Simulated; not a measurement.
# Ho2Ba2Fe4O10, PBEsol: a self-consistent calculation at fixed positions

Program: an electronic-structure code (development build), plane waves with its own PAW datasets. The cell is strained, with displaced atoms. It was generated, and needn't be a real material.

## Input

Lengths are in Å, energies in eV and positions fractional. Keys for the starting density, mixing and convergence are left out.

```yaml
crystal:
  lattice:
    - [3.909526, 4.136906, 0.004159]
    - [-3.932682, 4.160147, 0.132676]
    - [-0.123554, 0.13203, 7.62373]
  atoms:
    - { symbol: Ho, position: [0.014482, 0.014216, 0.507013] }
    - { symbol: Ho, position: [0.493443, 0.526298, 0.498375] }
    - { symbol: Ba, position: [0.992029, 0.999207, 0.986526] }
    - { symbol: Ba, position: [0.501197, 0.501314, 0.994041] }
    - { symbol: Fe, position: [0.520535, 0.000195, 0.258055] }
    - { symbol: Fe, position: [0.998704, 0.505835, 0.25205] }
    - { symbol: Fe, position: [0.486358, 0.993745, 0.740824] }
    - { symbol: Fe, position: [0.994709, 0.49767, 0.737762] }
    - { symbol: O, position: [0.492411, 0.974537, 0.998995] }
    - { symbol: O, position: [0.001271, 0.484849, 0.009501] }
    - { symbol: O, position: [0.760646, 0.251794, 0.319314] }
    - { symbol: O, position: [0.257795, 0.73037, 0.319913] }
    - { symbol: O, position: [0.745714, 0.25037, 0.68563] }
    - { symbol: O, position: [0.24181, 0.752417, 0.703898] }
    - { symbol: O, position: [0.218126, 0.231478, 0.31751] }
    - { symbol: O, position: [0.751489, 0.729364, 0.323572] }
    - { symbol: O, position: [0.251837, 0.251643, 0.672767] }
    - { symbol: O, position: [0.725349, 0.763386, 0.685143] }
kpoints:
  mp_grid: { grid: [3, 3, 3], shift: [0.0, 0.5, 0.0] }
magnetization:
  spin_polarized: false
scf:
  occupations: { method: fermi_dirac }
  lower_state_search: "off"
hamiltonian:
  pseudopotentials: { kind: paw }
  xc: pbesol
basis:
  ecutwfc: 420
```

## Result

- Free energy: -57547.9061 eV per cell, -3197.1059 eV per atom (its zero depends on the PAW datasets)
- Energy extrapolated to zero smearing: -57546.9038 eV per cell
- Valence electrons: 186
- k-points at the start of the run: 14
- Spin: not polarised

Electrons near each atom are the smooth valence density's integral over a sphere (radii in Å: Ho 1.40, Ba 1.40, Fe 1.40, O 0.95). The spheres may overlap, only waves up to 11 Å⁻¹ are summed, and the values aren't ionic charges.

| Atom | Electrons |
|---|---|
| Ho 1 | 18.95 |
| Ho 2 | 18.97 |
| Ba 3 | 7.35 |
| Ba 4 | 7.35 |
| Fe 5 | 15.60 |
| Fe 6 | 16.13 |
| Fe 7 | 16.05 |
| Fe 8 | 15.63 |
| O 9 | 5.58 |
| O 10 | 5.60 |
| O 11 | 5.55 |
| O 12 | 5.59 |
| O 13 | 5.55 |
| O 14 | 5.59 |
| O 15 | 5.57 |
| O 16 | 5.60 |
| O 17 | 5.60 |
| O 18 | 5.59 |

Long-wave Fourier components of the smooth valence density, as its integral over the cell times exp(-iG·r), in electrons:

| h k l | d, Å | Re | Im |
|---|---|---|---|
| 0 0 1 | 7.617 | -32.3 | 1.66 |
| 0 1 0 | 5.711 | -0.20 | 2.57 |
| 1 0 0 | 5.683 | 0.56 | -1.05 |
| 0 1 1 | 4.676 | -0.58 | 2.60 |
| 1 0 -1 | 4.556 | -2.52 | 2.84 |
| 1 0 1 | 4.554 | 2.75 | 0.81 |
| 0 1 -1 | 4.470 | 0.07 | -2.69 |
| 1 1 0 | 4.147 | -19.2 | -8.64 |
| 1 -1 0 | 3.920 | -20.0 | 6.38 |
| 0 0 2 | 3.809 | -26.5 | -0.86 |
| 1 1 1 | 3.695 | -25.3 | 5.82 |
| 1 1 -1 | 3.592 | -29.5 | 2.77 |
| 1 -1 -1 | 3.532 | -31.0 | -3.21 |
| 1 -1 1 | 3.440 | -26.8 | -1.68 |

This state isn't known to be the ground state.
